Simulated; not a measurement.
# Y4P4, a composed functional: a self-consistent calculation at fixed positions

Program: an electronic-structure code (development build), plane waves with its own PAW datasets. The cell is strained, with displaced atoms. It was generated, and needn't be a real material.

## Input

Lengths are in Å, energies in eV and positions fractional. Keys for the starting density, mixing and convergence are left out.

```yaml
crystal:
  lattice:
    - [-5.681139, 0.007814, 0.016059]
    - [-0.016059, 0.089601, 5.65012]
    - [2.824726, 5.488198, 2.906631]
  atoms:
    - { symbol: "Y", position: [0.745563, 0.260857, 0.480773] }
    - { symbol: "Y", position: [0.247262, 0.746616, 0.462143] }
    - { symbol: "Y", position: [0.963948, 0.50152, 0.977809] }
    - { symbol: "Y", position: [0.495084, 0.999907, 0.993638] }
    - { symbol: P, position: [0.022607, 0.017568, 0.985404] }
    - { symbol: P, position: [0.488505, 0.482946, 0.989247] }
    - { symbol: P, position: [0.742899, 0.740296, 0.500025] }
    - { symbol: P, position: [0.255922, 0.279403, 0.488672] }
kpoints:
  mp_grid: { grid: [2, 2, 2], shift: [0, 0, 0] }
magnetization:
  spin_polarized: false
scf:
  occupations: { method: fermi_dirac, width: 0.0375 }
hamiltonian:
  pseudopotentials: { kind: paw }
  xc: { preset: r2scan0, exx: 0.167 }
basis:
  ecutwfc: 500
```

## Result

The hybrid ran on the mesh above. Its free energy and density were then corrected to a 4×4×4 mesh, by adding the change that an r2SCAN run showed between the two meshes.

- Free energy: -18488.1842 eV per cell, -2311.0230 eV per atom (its zero depends on the PAW datasets)
- Valence electrons: 64
- k-points at the start of the run: 8
- Spin: not polarised

Electrons near each atom are the smooth valence density's integral over a sphere (radii in Å: Y 1.40, P 1.39). The spheres may overlap, only waves up to 11 Å⁻¹ are summed, and the values aren't ionic charges.

| Atom | Electrons |
|---|---|
| Y 1 | 8.89 |
| Y 2 | 8.95 |
| Y 3 | 8.91 |
| Y 4 | 8.89 |
| P 5 | 4.79 |
| P 6 | 4.72 |
| P 7 | 4.78 |
| P 8 | 4.75 |

Long-wave Fourier components of the smooth valence density, as its integral over the cell times exp(-iG·r), in electrons:

| h k l | d, Å | Re | Im |
|---|---|---|---|
| 0 0 1 | 5.445 | 0.18 | -1.16 |
| 0 1 1 | 5.081 | 2.43 | -1.22 |
| 1 0 0 | 5.042 | -0.63 | 0.74 |
| 1 0 -1 | 5.031 | 1.47 | -0.27 |
| 0 1 0 | 4.949 | -1.65 | -0.65 |
| 1 1 0 | 4.017 | 0.12 | -1.62 |
| 1 -1 -1 | 3.994 | -0.20 | -3.35 |
| 1 1 1 | 3.271 | -13.5 | -4.41 |
| 1 -1 -2 | 3.253 | -13.3 | 3.15 |
| 1 1 -1 | 3.195 | -13.9 | 0.74 |
| 1 -1 0 | 3.189 | -13.7 | -1.88 |
| 0 1 2 | 3.100 | -1.64 | -1.92 |
| 1 0 1 | 3.063 | -0.86 | 1.09 |
| 1 0 -2 | 3.055 | -1.78 | -0.06 |

This state isn't known to be the ground state.
